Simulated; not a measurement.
# SrGeO3, PBEsol with spin-orbit coupling: a self-consistent calculation at fixed positions

Program: an electronic-structure code (development build), plane waves with its own PAW datasets. The cell matches entry 1551294 of the Crystallography Open Database, at 1.008 times its volume per atom.

## Input

Lengths are in Å, energies in eV and positions fractional. Keys for the starting density, mixing and convergence are left out.

```yaml
crystal:
  lattice:
    - [3.80226, 0.0, 0.0]
    - [0.0, 3.80226, 0.0]
    - [0.0, 0.0, 3.80226]
  atoms:
    - { symbol: Sr, position: [0.0, 0.0, 0.0] }
    - { symbol: Ge, position: [0.5, 0.5, 0.5] }
    - { symbol: O, position: [0.0, 0.5, 0.5] }
    - { symbol: O, position: [0.5, 0.0, 0.5] }
    - { symbol: O, position: [0.5, 0.5, 0.0] }
kpoints:
  mp_grid: { grid: [5, 5, 5], shift: [0.5, 0.5, 0.5] }
magnetization:
  noncollinear: true
  spin_orbit: true
scf:
  occupations: { method: fermi_dirac, width: 0.0299 }
hamiltonian:
  pseudopotentials: { kind: paw_fr }
  xc: pbesol
basis:
  ecutwfc: 420
```

## Result

- Free energy: -9432.8487 eV per cell, -1886.5697 eV per atom (its zero depends on the PAW datasets)
- Energy extrapolated to zero smearing: -9432.8487 eV per cell
- Valence electrons: 42
- k-points at the start of the run: 10
- Spin: spinor wavefunctions, with every site's spin moment under 0.01 μB

Electrons near each atom are the smooth valence density's integral over a sphere (radii in Å: Sr 1.40, Ge 1.40, O 0.95). The spheres may overlap, only waves up to 11 Å⁻¹ are summed, and the values aren't ionic charges.

| Atom | Electrons |
|---|---|
| Sr 1 | 8.15 |
| Ge 2 | 14.39 |
| O 3 | 5.76 |
| O 4 | 5.76 |
| O 5 | 5.76 |

Long-wave Fourier components of the smooth valence density, as its integral over the cell times exp(-iG·r), in electrons:

| h k l | d, Å | Re | Im |
|---|---|---|---|
| 0 0 1 | 3.802 | -9.71 | 0.00 |
| 0 1 0 | 3.802 | -9.71 | 0.00 |
| 1 0 0 | 3.802 | -9.71 | 0.00 |
| 0 1 1 | 2.689 | 8.72 | 0.00 |
| 0 1 -1 | 2.689 | 8.72 | 0.00 |
| 1 0 1 | 2.689 | 8.72 | 0.00 |
| 1 0 -1 | 2.689 | 8.72 | 0.00 |
| 1 1 0 | 2.689 | 8.72 | 0.00 |
| 1 -1 0 | 2.689 | 8.72 | 0.00 |
| 1 1 1 | 2.195 | 5.28 | 0.00 |
| 1 1 -1 | 2.195 | 5.28 | 0.00 |
| 1 -1 1 | 2.195 | 5.28 | 0.00 |
| 1 -1 -1 | 2.195 | 5.28 | 0.00 |
| 0 0 2 | 1.901 | 17.5 | 0.00 |

This state isn't known to be the ground state.
